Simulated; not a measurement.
# IrBa2S4, PBE with spin-orbit coupling: a self-consistent calculation at fixed positions

Program: an electronic-structure code (development build), plane waves with its own PAW datasets. The cell is a known structure type with other elements put in, at an estimated volume. It was generated, and needn't be a real material.

## Input

Lengths are in Å, energies in eV and positions fractional. Keys for the starting density, mixing and convergence are left out.

```yaml
crystal:
  lattice:
    - [3.968328, 0.0, 0.0]
    - [-1.984164, 3.436677, 0.0]
    - [0.0, 0.0, 13.093095]
  atoms:
    - { symbol: Ir, position: [0.0, 0.0, 0.5], spin: 1, spin_axis: [0.0, 0.0, 1.0] }
    - { symbol: Ba, position: [0.3333, 0.6667, 0.2092] }
    - { symbol: Ba, position: [0.6667, 0.3333, 0.7908] }
    - { symbol: S, position: [0.3333, 0.6667, 0.8694] }
    - { symbol: S, position: [0.6667, 0.3333, 0.1306] }
    - { symbol: S, position: [0.3333, 0.6667, 0.3927] }
    - { symbol: S, position: [0.6667, 0.3333, 0.6073] }
kpoints:
  mp_grid: { grid: [5, 5, 2], shift: [0.0, 0.0, 0.5] }
magnetization:
  noncollinear: true
  spin_orbit: true
scf:
  occupations: { method: fermi_dirac }
hamiltonian:
  pseudopotentials: { kind: paw_fr }
  xc: pbe
basis:
  ecutwfc: 420
```

## Result

- Free energy: -27481.7729 eV per cell, -3925.9676 eV per atom (its zero depends on the PAW datasets)
- Energy extrapolated to zero smearing: -27481.7020 eV per cell
- Valence electrons: 61
- k-points at the start of the run: 15
- Spin: spinor wavefunctions, with every site's spin moment under 0.01 μB

Electrons near each atom are the smooth valence density's integral over a sphere (radii in Å: Ir 1.40, Ba 1.40, S 1.32). The spheres may overlap, only waves up to 11 Å⁻¹ are summed, and the values aren't ionic charges.

| Atom | Electrons |
|---|---|
| Ir 1 | 15.46 |
| Ba 2 | 7.89 |
| Ba 3 | 7.89 |
| S 4 | 5.59 |
| S 5 | 5.59 |
| S 6 | 5.33 |
| S 7 | 5.33 |

Long-wave Fourier components of the smooth valence density, as its integral over the cell times exp(-iG·r), in electrons:

| h k l | d, Å | Re | Im |
|---|---|---|---|
| 0 0 1 | 13.093 | -12.8 | 0.00 |
| 0 0 2 | 6.546 | 3.10 | 0.00 |
| 0 0 3 | 4.364 | -24.0 | 0.00 |
| 0 1 0 | 3.437 | 0.22 | 0.00 |
| 1 0 0 | 3.437 | 0.22 | 0.00 |
| 1 -1 0 | 3.437 | 0.21 | 0.00 |
| 0 1 1 | 3.324 | -5.36 | 0.00 |
| 0 1 -1 | 3.324 | -17.8 | 0.00 |
| 1 0 1 | 3.324 | -17.8 | 0.00 |
| 1 0 -1 | 3.324 | -5.36 | 0.00 |
| 1 -1 1 | 3.324 | -5.36 | 0.00 |
| 1 -1 -1 | 3.324 | -17.8 | 0.00 |
| 0 0 4 | 3.273 | 3.33 | 0.00 |
| 0 1 2 | 3.043 | 6.59 | 0.00 |

This state isn't known to be the ground state.
